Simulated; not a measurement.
# Tm2, PBE: a self-consistent calculation at fixed positions

Program: an electronic-structure code (development build), plane waves with its own PAW datasets. The system is an isolated atom, molecule or cluster in a periodic box.

## Input

Lengths are in Å, energies in eV and positions fractional. Keys for the starting density, mixing and convergence are left out.

```yaml
crystal:
  lattice:
    - [9.395595, 0.0, 0.0]
    - [0.0, 9.02814, 0.0]
    - [0.0, 0.0, 10.709565]
  atoms:
    - { symbol: Tm, position: [0.415895, 0.000965, 0.875599] }
    - { symbol: Tm, position: [0.525484, 0.672762, 0.484389] }
kpoints:
  mp_grid: { grid: [1, 1, 1], shift: [0.0, 0.0, 0.0] }
magnetization:
  spin_polarized: false
scf:
  occupations: { method: fermi_dirac }
  lower_state_search: "off"
hamiltonian:
  pseudopotentials: { kind: paw }
  xc: pbe
basis:
  ecutwfc: 420
```

## Result

- Free energy: -25819.4722 eV per cell, -12909.7361 eV per atom (its zero depends on the PAW datasets)
- Energy extrapolated to zero smearing: -25819.1114 eV per cell
- Valence electrons: 46
- k-points at the start of the run: 1
- Spin: not polarised

Electrons near each atom are the smooth valence density's integral over a sphere (radii in Å: Tm 1.40). The spheres may overlap, only waves up to 11 Å⁻¹ are summed, and the values aren't ionic charges.

| Atom | Electrons |
|---|---|
| Tm 1 | 20.77 |
| Tm 2 | 20.77 |

Long-wave Fourier components of the smooth valence density, as its integral over the cell times exp(-iG·r), in electrons:

| h k l | d, Å | Re | Im |
|---|---|---|---|
| 0 0 1 | 10.710 | -6.29 | 13.4 |
| 1 0 0 | 9.396 | -40.2 | -7.50 |
| 0 1 0 | 9.028 | 11.6 | 19.0 |
| 1 0 1 | 7.063 | 15.5 | -21.5 |
| 1 0 -1 | 7.063 | -0.02 | -0.09 |
| 0 1 1 | 6.903 | 26.3 | -2.80 |
| 0 1 -1 | 6.903 | 22.6 | -34.1 |
| 1 1 0 | 6.510 | -11.3 | -29.9 |
| 1 -1 0 | 6.510 | -5.35 | 5.98 |
| 1 1 1 | 5.563 | -13.4 | -1.05 |
| 1 1 -1 | 5.563 | -23.8 | 24.6 |
| 1 -1 1 | 5.563 | -15.4 | -36.4 |
| 1 -1 -1 | 5.563 | -32.8 | -9.79 |
| 0 0 2 | 5.355 | 19.6 | 23.7 |

This state isn't known to be the ground state.
